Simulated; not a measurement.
# HoGe, a composed functional: a self-consistent calculation at fixed positions

Program: an electronic-structure code (development build), plane waves with its own PAW datasets. The cell is a known structure type with other elements put in, at an estimated volume. It was generated, and needn't be a real material.

## Input

Lengths are in Å, energies in eV and positions fractional. Keys for the starting density, mixing and convergence are left out.

```yaml
crystal:
  lattice:
    - [0.0, 2.791036, 2.791036]
    - [2.791036, 0.0, 2.791036]
    - [2.791036, 2.791036, 0.0]
  atoms:
    - { symbol: Ho, position: [0.0, 0.0, 0.0], spin: 4.0 }
    - { symbol: Ge, position: [0.5, 0.5, 0.5] }
kpoints:
  mp_grid: { grid: [3, 3, 3], shift: [0, 0, 0] }
magnetization:
  spin_polarized: true
scf:
  occupations: { method: fermi_dirac }
hamiltonian:
  pseudopotentials: { kind: paw }
  xc:
    exchange: pbe
    correlation: pbe
    exx: { coeff: 0.239, omega: 0.17 }
basis:
  ecutwfc: 420
```

## Result

The hybrid ran on the mesh above. Its free energy and density were then corrected to a 6×6×6 mesh, by adding the change that a PBE run showed between the two meshes.

- Free energy: -15616.8220 eV per cell, -7808.4110 eV per atom (its zero depends on the PAW datasets)
- Valence electrons: 35
- Spin: collinear
- Total spin moment of the cell: about 4.1 μB

Electrons near each atom are the smooth valence density's integral over a sphere (radii in Å: Ho 1.40, Ge 1.40). The spheres may overlap, only waves up to 11 Å⁻¹ are summed, and the values aren't ionic charges. The spin moments are the program's own, from other spheres that don't overlap.

| Atom | Electrons | Spin moment, μB |
|---|---|---|
| Ho 1 | 18.87 | 4.05 |
| Ge 2 | 13.10 | -0.03 |

Long-wave Fourier components of the smooth valence density, as the integral over the cell of the density times exp(-iG·r), in electrons:

| h k l | d, Å | Re | Im |
|---|---|---|---|
| 0 0 1 | 3.223 | 3.93 | 0.00 |
| 0 1 0 | 3.223 | 3.93 | 0.00 |
| 1 0 0 | 3.223 | 3.93 | 0.00 |
| 1 1 1 | 3.223 | 3.94 | 0.00 |
| 0 1 1 | 2.791 | 21.9 | 0.00 |
| 1 0 1 | 2.791 | 21.9 | 0.00 |
| 1 1 0 | 2.791 | 21.9 | 0.00 |
| 0 1 -1 | 1.974 | 16.3 | 0.00 |
| 1 0 -1 | 1.974 | 16.3 | 0.00 |
| 1 1 2 | 1.974 | 16.3 | 0.00 |
| 1 -1 0 | 1.974 | 16.3 | 0.00 |
| 1 2 1 | 1.974 | 16.3 | 0.00 |
| 2 1 1 | 1.974 | 16.3 | 0.00 |
| 0 1 2 | 1.683 | 1.03 | 0.00 |

This state isn't known to be the ground state. The atoms' spin moments are those before the correction to the finer mesh. A hybrid can settle in a wrong state on a partly filled d or f shell, so these values are doubtful.
